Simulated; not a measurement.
# Tm2AlSi2, PBE: a self-consistent calculation at fixed positions

Program: an electronic-structure code (development build), plane waves with its own PAW datasets. The cell is a known structure type with other elements put in, then strained and with its atoms displaced. It was generated, and needn't be a real material.

## Input

Lengths are in Å, energies in eV and positions fractional. Keys for the starting density, mixing and convergence are left out.

```yaml
crystal:
  lattice:
    - [0.047924, -0.043718, 3.870492]
    - [4.16374, -2.735952, 2.017504]
    - [4.130172, 2.757436, -1.915294]
  atoms:
    - { symbol: Tm, position: [0.506224, 0.766659, 0.737502] }
    - { symbol: Tm, position: [0.487642, 0.273069, 0.320962] }
    - { symbol: Al, position: [0.104078, 0.999071, 0.050411] }
    - { symbol: Si, position: [0.791125, 0.707637, 0.287536] }
    - { symbol: Si, position: [0.143109, 0.338605, 0.687581] }
kpoints:
  mp_grid: { grid: [6, 4, 4], shift: [0.0, 0.0, 0.0] }
magnetization:
  spin_polarized: false
scf:
  occupations: { method: fermi_dirac }
  lower_state_search: "off"
hamiltonian:
  pseudopotentials: { kind: paw }
  xc: pbe
basis:
  ecutwfc: 420
```

## Result

- Free energy: -27632.3780 eV per cell, -5526.4756 eV per atom (its zero depends on the PAW datasets)
- Energy extrapolated to zero smearing: -27632.0382 eV per cell
- Valence electrons: 57
- k-points at the start of the run: 52
- Spin: not polarised

Electrons near each atom are the smooth valence density's integral over a sphere (radii in Å: Tm 1.40, Al 1.40, Si 1.40). The spheres may overlap, only waves up to 11 Å⁻¹ are summed, and the values aren't ionic charges.

| Atom | Electrons |
|---|---|
| Tm 1 | 21.14 |
| Tm 2 | 21.16 |
| Al 3 | 2.53 |
| Si 4 | 4.04 |
| Si 5 | 3.83 |

Long-wave Fourier components of the smooth valence density, as its integral over the cell times exp(-iG·r), in electrons:

| h k l | d, Å | Re | Im |
|---|---|---|---|
| 0 0 1 | 4.565 | -9.74 | 1.18 |
| 0 1 0 | 4.542 | -1.13 | 0.39 |
| 0 1 1 | 4.146 | -28.3 | 10.1 |
| 1 1 0 | 3.540 | -3.96 | -0.74 |
| 1 0 -1 | 3.473 | 8.23 | 1.44 |
| 1 1 -1 | 3.189 | -29.7 | -2.71 |
| 1 0 0 | 3.121 | -30.6 | -0.83 |
| 0 1 -1 | 2.724 | 27.9 | 2.17 |
| 1 2 0 | 2.549 | 28.2 | -6.70 |
| 1 1 1 | 2.522 | 26.8 | -7.88 |
| 1 0 -2 | 2.507 | 22.0 | 8.77 |
| 0 1 2 | 2.471 | 12.4 | -6.84 |
| 1 -1 -1 | 2.466 | 25.3 | 8.51 |
| 0 2 1 | 2.459 | 7.10 | -3.36 |

This state isn't known to be the ground state.
